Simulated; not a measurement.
# Ni3Sn, r2SCAN +U: a self-consistent calculation at fixed positions

Program: an electronic-structure code (development build), plane waves with its own PAW datasets. The cell is disordered. It was generated, and needn't be a real material.

## Input

Lengths are in Å, energies in eV and positions fractional. Keys for the starting density, mixing and convergence are left out.

```yaml
crystal:
  lattice:
    - [3.731539, 0.1097, -0.291731]
    - [0.457364, 4.360514, -0.295776]
    - [0.167924, 0.334553, 3.263821]
  atoms:
    - { symbol: Ni, position: [0.748185, 0.166673, 0.279144] }
    - { symbol: Ni, position: [0.240504, 0.039749, 0.850763] }
    - { symbol: Ni, position: [0.284976, 0.549264, 0.476313] }
    - { symbol: Sn, position: [0.794017, 0.670991, 0.95104] }
kpoints:
  mp_grid: { grid: [5, 4, 6], shift: [0.5, 0.0, 0.0] }
magnetization:
  spin_polarized: false
scf:
  occupations: { method: gaussian, width: 0.1731 }
  lower_state_search: "off"
hamiltonian:
  pseudopotentials: { kind: paw }
  xc: r2scan
  hubbard:
    projectors: all-electron-ortho-atomic
    sites: [{ species: Ni, l: d, u_eff: 5.31 }]
basis:
  ecutwfc: 500
```

## Result

- Free energy: -23566.7224 eV per cell, -5891.6806 eV per atom (its zero depends on the PAW datasets)
- Energy extrapolated to zero smearing: -23566.7079 eV per cell
- Valence electrons: 68
- k-points at the start of the run: 62
- Spin: not polarised

Electrons near each atom are the smooth valence density's integral over a sphere (radii in Å: Ni 1.38, Sn 1.40). The spheres may overlap, only waves up to 11 Å⁻¹ are summed, and the values aren't ionic charges.

| Atom | Electrons |
|---|---|
| Ni 1 | 17.90 |
| Ni 2 | 17.88 |
| Ni 3 | 17.95 |
| Sn 4 | 12.64 |

Eigenvalues of the Hubbard occupation matrices (for one spin):

- Ni 1 3d: 0.89 0.90 0.91 0.93 0.95
- Ni 2 3d: 0.89 0.90 0.92 0.92 0.94
- Ni 3 3d: 0.86 0.91 0.92 0.93 0.95

Long-wave Fourier components of the smooth valence density, as the integral over the cell of the density times exp(-iG·r), in electrons:

| h k l | d, Å | Re | Im |
|---|---|---|---|
| 0 1 0 | 4.348 | 3.16 | -3.50 |
| 1 0 0 | 3.707 | 0.06 | -5.44 |
| 0 0 1 | 3.281 | 0.09 | -2.01 |
| 1 1 0 | 3.037 | 8.28 | 3.60 |
| 0 1 1 | 2.675 | 5.28 | 6.89 |
| 1 -1 0 | 2.645 | -3.36 | 1.79 |
| 0 1 -1 | 2.567 | 24.4 | -2.21 |
| 1 0 -1 | 2.494 | -13.5 | 6.99 |
| 1 0 1 | 2.422 | 22.9 | 10.1 |
| 1 1 1 | 2.236 | 2.34 | -33.0 |
| 1 1 -1 | 2.222 | -31.0 | -4.69 |
| 0 2 0 | 2.174 | 10.3 | -26.6 |
| 1 -1 -1 | 2.108 | -8.07 | -35.3 |
| 1 -1 1 | 2.014 | 24.1 | -7.91 |

This state isn't known to be the ground state. Spin polarisation was switched off, and a magnetic state may lie much lower.
